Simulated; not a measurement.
# K2IBr6, PBE0: a self-consistent calculation at fixed positions

Program: an electronic-structure code (development build), plane waves with its own PAW datasets. The cell is a known structure type with other elements put in, then strained and with its atoms displaced. It was generated, and needn't be a real material.

## Input

Lengths are in Å, energies in eV and positions fractional. Keys for the starting density, mixing and convergence are left out.

```yaml
crystal:
  lattice:
    - [-0.16073, 5.323902, 5.552852]
    - [5.344836, -0.126657, 5.51878]
    - [5.249388, 5.194381, -0.031209]
  atoms:
    - { symbol: K, position: [0.263022, 0.26549, 0.231974] }
    - { symbol: K, position: [0.756287, 0.740556, 0.755306] }
    - { symbol: I, position: [0.007165, 0.995811, 0.983987] }
    - { symbol: Br, position: [0.76115, 0.246297, 0.222932] }
    - { symbol: Br, position: [0.243573, 0.747582, 0.256283] }
    - { symbol: Br, position: [0.231921, 0.768708, 0.752731] }
    - { symbol: Br, position: [0.753124, 0.256827, 0.762165] }
    - { symbol: Br, position: [0.241489, 0.223048, 0.767414] }
    - { symbol: Br, position: [0.748669, 0.760389, 0.238806] }
kpoints:
  mp_grid: { grid: [2, 2, 2], shift: [0, 0, 0] }
magnetization:
  spin_polarized: false
scf:
  occupations: { method: fermi_dirac, width: 0.0581 }
hamiltonian:
  pseudopotentials: { kind: paw }
  xc: pbe0
total_charge: -1
basis:
  ecutwfc: 420
```

## Result

The hybrid ran on the mesh above. Its free energy and density were then corrected to a 3×3×3 mesh, by adding the change that a PBE run showed between the two meshes.

- Free energy: -27304.1329 eV per cell, -3033.7925 eV per atom (its zero depends on the PAW datasets)
- Valence electrons: 78
- k-points at the start of the run: 8
- Spin: not polarised

Electrons near each atom are the smooth valence density's integral over a sphere (radii in Å: K 1.40, I 1.40, Br 1.40). The spheres may overlap, only waves up to 11 Å⁻¹ are summed, and the values aren't ionic charges.

| Atom | Electrons |
|---|---|
| K 1 | 7.78 |
| K 2 | 7.78 |
| I 3 | 15.22 |
| Br 4 | 6.13 |
| Br 5 | 6.11 |
| Br 6 | 6.17 |
| Br 7 | 6.15 |
| Br 8 | 6.20 |
| Br 9 | 6.14 |

Long-wave Fourier components of the smooth valence density, as its integral over the cell times exp(-iG·r), in electrons:

| h k l | d, Å | Re | Im |
|---|---|---|---|
| 1 0 0 | 6.379 | 16.0 | -0.53 |
| 0 1 0 | 6.327 | 15.2 | 0.45 |
| 0 0 1 | 6.172 | 17.8 | 1.41 |
| 1 1 1 | 6.126 | 17.1 | 1.12 |
| 1 1 0 | 5.551 | 10.9 | -0.32 |
| 0 1 1 | 5.373 | 10.9 | 0.73 |
| 1 0 1 | 5.318 | 10.6 | 2.74 |
| 1 0 -1 | 3.884 | 15.6 | -2.34 |
| 1 -1 0 | 3.873 | 15.8 | -2.33 |
| 2 1 1 | 3.840 | 15.5 | -0.54 |
| 0 1 -1 | 3.840 | 15.4 | -3.51 |
| 1 2 1 | 3.838 | 15.6 | -0.97 |
| 1 1 2 | 3.692 | 15.6 | 2.41 |
| 2 1 0 | 3.351 | 12.5 | -0.99 |

This state isn't known to be the ground state.
